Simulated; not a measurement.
# O4Er4Se2, PBE +U: a self-consistent calculation at fixed positions

Program: an electronic-structure code (development build), plane waves with its own PAW datasets. The cell is a slab in vacuum. It was generated, and needn't be a real material.

## Input

Lengths are in Å, energies in eV and positions fractional. Keys for the starting density, mixing and convergence are left out.

```yaml
crystal:
  lattice:
    - [3.799845, 0.0, 0.0]
    - [0.003728, 6.747154, 0.0]
    - [0.0, 0.0, 22.134145]
  atoms:
    - { symbol: O, position: [0.556821, 0.614864, 0.032003] }
    - { symbol: O, position: [0.08006, 0.628567, 0.175464] }
    - { symbol: O, position: [0.055649, 0.380704, 0.076912] }
    - { symbol: O, position: [0.623882, 0.372722, 0.222843] }
    - { symbol: Er, position: [0.579681, 0.271216, 0.029843], spin: 3.0 }
    - { symbol: Er, position: [0.085792, 0.309389, 0.172042], spin: 3.0 }
    - { symbol: Er, position: [0.075495, 0.725715, 0.085373], spin: 3.0 }
    - { symbol: Er, position: [0.619756, 0.715597, 0.217719], spin: -3.0 }
    - { symbol: Se, position: [0.574616, 0.011964, 0.12692] }
    - { symbol: Se, position: [0.084822, 0.024218, 0.275308] }
kpoints:
  mp_grid: { grid: [5, 3, 1], shift: [0.5, 0.5, 0.0] }
magnetization:
  spin_polarized: true
scf:
  occupations: { method: methfessel_paxton, width: 0.0131 }
hamiltonian:
  pseudopotentials: { kind: paw }
  xc: pbe
  hubbard:
    sites: [{ species: Er, l: f, u_eff: 2.41 }]
    projectors: all-electron-ortho-atomic
basis:
  ecutwfc: 420
```

## Result

- Free energy: -61568.3717 eV per cell, -6156.8372 eV per atom (its zero depends on the PAW datasets)
- Energy extrapolated to zero smearing: -61568.3716 eV per cell
- Valence electrons: 144
- k-points at the start of the run: 8
- Spin: collinear
- Total spin moment of the cell: about 5.6 μB

Electrons near each atom are the smooth valence density's integral over a sphere (radii in Å: O 0.95, Er 1.40, Se 1.40). The spheres may overlap, only waves up to 11 Å⁻¹ are summed, and the values aren't ionic charges. The spin moments are the program's own, from other spheres that don't overlap.

| Atom | Electrons | Spin moment, μB |
|---|---|---|
| O 1 | 5.58 | 0.01 |
| O 2 | 5.83 | 0.00 |
| O 3 | 5.72 | 0.01 |
| O 4 | 5.63 | 0.00 |
| Er 5 | 19.99 | 2.52 |
| Er 6 | 20.14 | 2.90 |
| Er 7 | 19.99 | 2.87 |
| Er 8 | 19.98 | -2.81 |
| Se 9 | 15.28 | 0.00 |
| Se 10 | 14.82 | 0.08 |

Long-wave Fourier components of the smooth valence density, as its integral over the cell times exp(-iG·r), in electrons:

| h k l | d, Å | Re | Im |
|---|---|---|---|
| 0 0 1 | 22.134 | 78.0 | -98.0 |
| 0 0 2 | 11.067 | -16.8 | -76.7 |
| 0 0 3 | 7.378 | -22.3 | -12.4 |
| 0 1 0 | 6.747 | -4.38 | -2.54 |
| 0 1 1 | 6.454 | -7.72 | -8.03 |
| 0 1 -1 | 6.454 | -16.3 | -3.80 |
| 0 1 2 | 5.761 | -8.38 | -0.15 |
| 0 1 -2 | 5.761 | -12.3 | -21.3 |
| 0 0 4 | 5.534 | 11.2 | -5.86 |
| 0 1 3 | 4.979 | 2.34 | -3.52 |
| 0 1 -3 | 4.979 | 7.03 | -14.1 |
| 0 0 5 | 4.427 | 9.36 | -25.1 |
| 0 1 4 | 4.279 | -4.64 | -16.2 |
| 0 1 -4 | 4.279 | -8.25 | 6.07 |

This state isn't known to be the ground state. An open f shell has many self-consistent states, and a run often ends in a higher one.
